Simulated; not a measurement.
# Cs2S4Ag6, a composed functional: a self-consistent calculation at fixed positions

Program: an electronic-structure code (development build), plane waves with its own PAW datasets. The cell is a slab in vacuum. It was generated, and needn't be a real material.

## Input

Lengths are in Å, energies in eV and positions fractional. Keys for the starting density, mixing and convergence are left out.

```yaml
crystal:
  lattice:
    - [4.401385, 0.0, 0.0]
    - [-2.170945, -8.244272, 0.0]
    - [0.0, 0.0, 24.01310056]
  atoms:
    - { symbol: Cs, position: [0.023643, 0.038179, 0.5145957] }
    - { symbol: Cs, position: [0.756148, 0.524834, 0.48840826] }
    - { symbol: S, position: [0.147522, 0.304185, 0.39359828] }
    - { symbol: S, position: [0.633948, 0.258942, 0.61164265] }
    - { symbol: Ag, position: [0.565675, 0.133801, 0.37915332] }
    - { symbol: Ag, position: [0.220902, 0.441827, 0.62403263] }
    - { symbol: Ag, position: [0.48106, 0.983113, 0.64602655] }
    - { symbol: Ag, position: [0.304593, 0.596619, 0.35397345] }
    - { symbol: Ag, position: [0.879173, 0.72752, 0.64097464] }
    - { symbol: Ag, position: [0.930347, 0.843758, 0.36320404] }
    - { symbol: S, position: [0.361733, 0.725152, 0.58227081] }
    - { symbol: S, position: [0.420185, 0.842643, 0.41932099] }
kpoints:
  mp_grid: { grid: [4, 3, 1], shift: [0.0, 0.5, 0.0] }
magnetization:
  spin_polarized: false
scf:
  occupations: { method: fermi_dirac, width: 0.0124 }
  lower_state_search: "off"
hamiltonian:
  pseudopotentials: { kind: paw }
  xc: { exchange: rpbe, correlation: lyp }
efield:
  axis: 3
  dipole_correction: true
basis:
  ecutwfc: 420
```

## Result

- Free energy: -60555.5077 eV per cell, -5046.2923 eV per atom (its zero depends on the PAW datasets)
- Energy extrapolated to zero smearing: -60555.5077 eV per cell
- Valence electrons: 156
- k-points at the start of the run: 7
- Spin: not polarised

Electrons near each atom are the smooth valence density's integral over a sphere (radii in Å: Cs 1.40, S 1.32, Ag 1.40). The spheres may overlap, only waves up to 11 Å⁻¹ are summed, and the values aren't ionic charges.

| Atom | Electrons |
|---|---|
| Cs 1 | 6.70 |
| Cs 2 | 6.70 |
| S 3 | 5.22 |
| S 4 | 5.25 |
| Ag 5 | 17.95 |
| Ag 6 | 17.94 |
| Ag 7 | 17.97 |
| Ag 8 | 17.92 |
| Ag 9 | 17.91 |
| Ag 10 | 17.93 |
| S 11 | 5.28 |
| S 12 | 5.29 |

Long-wave Fourier components of the smooth valence density, as its integral over the cell times exp(-iG·r), in electrons:

| h k l | d, Å | Re | Im |
|---|---|---|---|
| 0 0 1 | 24.013 | -111 | 0.96 |
| 0 0 2 | 12.007 | 9.69 | -0.29 |
| 0 1 0 | 8.244 | 5.56 | 23.3 |
| 0 0 3 | 8.004 | 77.9 | -1.78 |
| 0 1 1 | 7.798 | -3.96 | -17.0 |
| 0 1 -1 | 7.798 | -3.16 | -10.3 |
| 0 1 2 | 6.796 | 0.61 | 1.87 |
| 0 1 -2 | 6.796 | -2.22 | -15.6 |
| 0 0 4 | 6.003 | -96.5 | 3.26 |
| 0 1 3 | 5.743 | 1.44 | 6.80 |
| 0 1 -3 | 5.743 | 6.71 | 33.6 |
| 0 1 4 | 4.853 | -1.09 | -3.89 |
| 0 1 -4 | 4.853 | -6.67 | -26.5 |
| 0 0 5 | 4.803 | 45.2 | -2.34 |

This state isn't known to be the ground state.
